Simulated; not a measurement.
# As4, a composed functional: a self-consistent calculation at fixed positions

Program: an electronic-structure code (development build), plane waves with its own PAW datasets. The cell is strained, with displaced atoms. It was generated, and needn't be a real material.

## Input

Lengths are in Å, energies in eV and positions fractional. Keys for the starting density, mixing and convergence are left out.

```yaml
crystal:
  lattice:
    - [-3.627616, 0.023895, 0.025728]
    - [0.029263, -4.308828, 0.035691]
    - [1.775039, -0.055862, 5.150051]
  atoms:
    - { symbol: As, position: [0.112632, 0.871018, 0.215256] }
    - { symbol: As, position: [0.561329, 0.608349, 0.232913] }
    - { symbol: As, position: [0.824696, 0.029575, 0.783723] }
    - { symbol: As, position: [0.436725, 0.356807, 0.852369] }
kpoints:
  mp_grid: { grid: [5, 4, 4], shift: [0.5, 0.0, 0.0] }
magnetization:
  spin_polarized: false
scf:
  occupations: { method: fermi_dirac }
  lower_state_search: "off"
hamiltonian:
  pseudopotentials: { kind: paw }
  xc: { exchange: r2scan, correlation: pbe }
basis:
  ecutwfc: 500
```

## Result

- Free energy: -19452.3991 eV per cell, -4863.0998 eV per atom (its zero depends on the PAW datasets)
- Energy extrapolated to zero smearing: -19452.3900 eV per cell
- Valence electrons: 60
- k-points at the start of the run: 42
- Spin: not polarised

Electrons near each atom are the smooth valence density's integral over a sphere (radii in Å: As 1.40). The spheres may overlap, only waves up to 11 Å⁻¹ are summed, and the values aren't ionic charges.

| Atom | Electrons |
|---|---|
| As 1 | 14.84 |
| As 2 | 14.91 |
| As 3 | 14.40 |
| As 4 | 14.52 |

Long-wave Fourier components of the smooth valence density, as its integral over the cell times exp(-iG·r), in electrons:

| h k l | d, Å | Re | Im |
|---|---|---|---|
| 0 0 1 | 5.162 | 14.4 | -2.48 |
| 0 1 0 | 4.308 | 3.23 | 4.64 |
| 1 0 0 | 3.438 | -6.98 | 2.47 |
| 1 0 -1 | 3.406 | 4.65 | -0.34 |
| 0 1 1 | 3.335 | 21.8 | 2.95 |
| 0 1 -1 | 3.280 | -23.6 | -8.86 |
| 1 -1 0 | 2.697 | 20.3 | -2.14 |
| 1 -1 -1 | 2.696 | 18.1 | -2.24 |
| 1 1 0 | 2.678 | 22.0 | 9.09 |
| 1 1 -1 | 2.648 | 26.6 | 12.2 |
| 0 0 2 | 2.581 | -27.7 | 6.61 |
| 1 0 1 | 2.515 | -10.8 | -2.32 |
| 1 0 -2 | 2.478 | 2.26 | 3.03 |
| 0 1 2 | 2.231 | 5.68 | -9.55 |

This state isn't known to be the ground state.
